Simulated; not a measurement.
# Br6La6B2C2, a composed functional: a self-consistent calculation at fixed positions

Program: an electronic-structure code (development build), plane waves with its own PAW datasets. The cell is a slab in vacuum. It was generated, and needn't be a real material.

## Input

Lengths are in Å, energies in eV and positions fractional. Keys for the starting density, mixing and convergence are left out.

```yaml
crystal:
  lattice:
    - [12.601391, 0.0, 0.0]
    - [-2.85032, -9.118405, 0.0]
    - [0.0, 0.0, 20.3617935]
  atoms:
    - { symbol: Br, position: [0.586945, 0.663659, 0.44680485] }
    - { symbol: Br, position: [0.345924, 0.470829, 0.54433321] }
    - { symbol: La, position: [0.558951, 0.355803, 0.50924434] }
    - { symbol: La, position: [0.376961, 0.789484, 0.47851068] }
    - { symbol: Br, position: [0.090961, 0.23181, 0.55925304] }
    - { symbol: Br, position: [0.859867, 0.946854, 0.45278618] }
    - { symbol: La, position: [0.753882, 0.757285, 0.58255151] }
    - { symbol: La, position: [0.203337, 0.408579, 0.41744849] }
    - { symbol: Br, position: [0.606697, 0.07945, 0.47675935] }
    - { symbol: Br, position: [0.320897, 0.06367, 0.51986958] }
    - { symbol: La, position: [0.855117, 0.250598, 0.48677768] }
    - { symbol: La, position: [0.069252, 0.87625, 0.50011684] }
    - { symbol: B, position: [0.042215, 0.585883, 0.45735911] }
    - { symbol: B, position: [0.885606, 0.591723, 0.53646816] }
    - { symbol: C, position: [0.756509, 0.503568, 0.53117987] }
    - { symbol: C, position: [0.170407, 0.65858, 0.46211785] }
kpoints:
  mp_grid: { grid: [2, 2, 1], shift: [0.0, 0.0, 0.0] }
magnetization:
  spin_polarized: false
scf:
  occupations: { method: fermi_dirac }
  lower_state_search: "off"
hamiltonian:
  pseudopotentials: { kind: paw }
  xc: { exchange: rpw86, correlation: lda }
efield:
  axis: 3
  dipole_correction: true
  amplitude: -0.009
basis:
  ecutwfc: 420
```

## Result

- Free energy: -56232.6947 eV per cell, -3514.5434 eV per atom (its zero depends on the PAW datasets)
- Energy extrapolated to zero smearing: -56232.3175 eV per cell
- Valence electrons: 122
- k-points at the start of the run: 4
- Spin: not polarised

Electrons near each atom are the smooth valence density's integral over a sphere (radii in Å: Br 1.40, La 1.40, B 1.15, C 1.06). The spheres may overlap, only waves up to 11 Å⁻¹ are summed, and the values aren't ionic charges.

| Atom | Electrons |
|---|---|
| Br 1 | 6.08 |
| Br 2 | 6.10 |
| La 3 | 8.16 |
| La 4 | 8.15 |
| Br 5 | 6.04 |
| Br 6 | 6.13 |
| La 7 | 8.15 |
| La 8 | 8.13 |
| Br 9 | 6.14 |
| Br 10 | 6.11 |
| La 11 | 8.09 |
| La 12 | 8.12 |
| B 13 | 2.72 |
| B 14 | 2.67 |
| C 15 | 3.71 |
| C 16 | 3.75 |

Long-wave Fourier components of the smooth valence density, as its integral over the cell times exp(-iG·r), in electrons:

| h k l | d, Å | Re | Im |
|---|---|---|---|
| 0 0 1 | 20.362 | -114 | -1.97 |
| 1 0 0 | 12.027 | 1.38 | -0.02 |
| 1 0 1 | 10.356 | -6.05 | 0.02 |
| 1 0 -1 | 10.356 | 4.47 | -0.03 |
| 0 0 2 | 10.181 | 94.1 | 3.63 |
| 0 1 0 | 9.118 | -6.77 | 4.15 |
| 1 -1 0 | 8.607 | 8.07 | 5.38 |
| 0 1 1 | 8.322 | 5.18 | -2.48 |
| 0 1 -1 | 8.322 | 5.69 | -4.47 |
| 1 -1 1 | 7.928 | 1.05 | 3.14 |
| 1 -1 -1 | 7.928 | -12.6 | -10.0 |
| 1 0 2 | 7.771 | 7.24 | -0.03 |
| 1 0 -2 | 7.771 | -8.74 | 0.19 |
| 0 1 2 | 6.792 | -2.61 | 0.73 |

This state isn't known to be the ground state.
